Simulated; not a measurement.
# Si4Tb2, PBE +U: a self-consistent calculation at fixed positions

Program: an electronic-structure code (development build), plane waves with its own PAW datasets. The cell matches entry 1529988 of the Crystallography Open Database, at 1.023 times its volume per atom.

## Input

Lengths are in Å, energies in eV and positions fractional. Keys for the starting density, mixing and convergence are left out.

```yaml
crystal:
  lattice:
    - [1.93788331, 3.35651263, 0.0]
    - [5.81364994, -3.35651263, 0.0]
    - [0.0, 0.0, 4.17700245]
  atoms:
    - { symbol: Si, position: [0.0, 0.3333, 0.5] }
    - { symbol: Si, position: [0.5, 0.8333, 0.5] }
    - { symbol: Si, position: [0.49995, 0.16665, 0.5] }
    - { symbol: Si, position: [0.99995, 0.66665, 0.5] }
    - { symbol: Tb, position: [0.0, 0.0, 0.0], spin: 6.0 }
    - { symbol: Tb, position: [0.5, 0.5, 0.0], spin: -6.0 }
kpoints:
  mp_grid: { grid: [5, 3, 4], shift: [0.0, 0.5, 0.5] }
magnetization:
  spin_polarized: true
scf:
  occupations: { method: methfessel_paxton, width: 0.0125 }
hamiltonian:
  pseudopotentials: { kind: paw }
  xc: pbe
  hubbard:
    projectors: all-electron-ortho-atomic
    sites: [{ species: Tb, l: f, u_eff: 3.74 }]
basis:
  ecutwfc: 420
```

## Result

- Free energy: -22432.8867 eV per cell, -3738.8144 eV per atom (its zero depends on the PAW datasets)
- Energy extrapolated to zero smearing: -22432.8867 eV per cell
- Valence electrons: 54
- k-points at the start of the run: 16
- Spin: collinear
- Total spin moment of the cell: about 0.0 μB

Electrons near each atom are the smooth valence density's integral over a sphere (radii in Å: Si 1.40, Tb 1.40). The spheres may overlap, only waves up to 11 Å⁻¹ are summed, and the values aren't ionic charges. The spin moments are the program's own, from other spheres that don't overlap.

| Atom | Electrons | Spin moment, μB |
|---|---|---|
| Si 1 | 3.88 | 0.01 |
| Si 2 | 3.88 | -0.01 |
| Si 3 | 3.88 | -0.01 |
| Si 4 | 3.88 | 0.01 |
| Tb 5 | 16.81 | 6.03 |
| Tb 6 | 16.81 | -6.03 |

Long-wave Fourier components of the smooth valence density, as its integral over the cell times exp(-iG·r), in electrons:

| h k l | d, Å | Re | Im |
|---|---|---|---|
| 0 0 1 | 4.177 | 20.0 | 0.00 |
| 1 -1 0 | 3.357 | 22.0 | 0.00 |
| 0 2 0 | 3.357 | 22.0 | 0.00 |
| 1 1 0 | 3.357 | 22.0 | 0.00 |
| 1 -1 1 | 2.616 | 21.7 | 0.00 |
| 1 -1 -1 | 2.616 | 21.7 | 0.00 |
| 0 2 1 | 2.616 | 21.8 | 0.00 |
| 0 2 -1 | 2.616 | 21.8 | 0.00 |
| 1 1 1 | 2.616 | 21.7 | 0.00 |
| 1 1 -1 | 2.616 | 21.7 | 0.00 |
| 0 0 2 | 2.088 | 16.4 | 0.00 |
| 1 -3 0 | 1.938 | 14.3 | 0.00 |
| 2 0 0 | 1.938 | 14.4 | 0.00 |
| 1 3 0 | 1.938 | 14.4 | 0.00 |

This state isn't known to be the ground state. An open f shell has many self-consistent states, and a run often ends in a higher one.
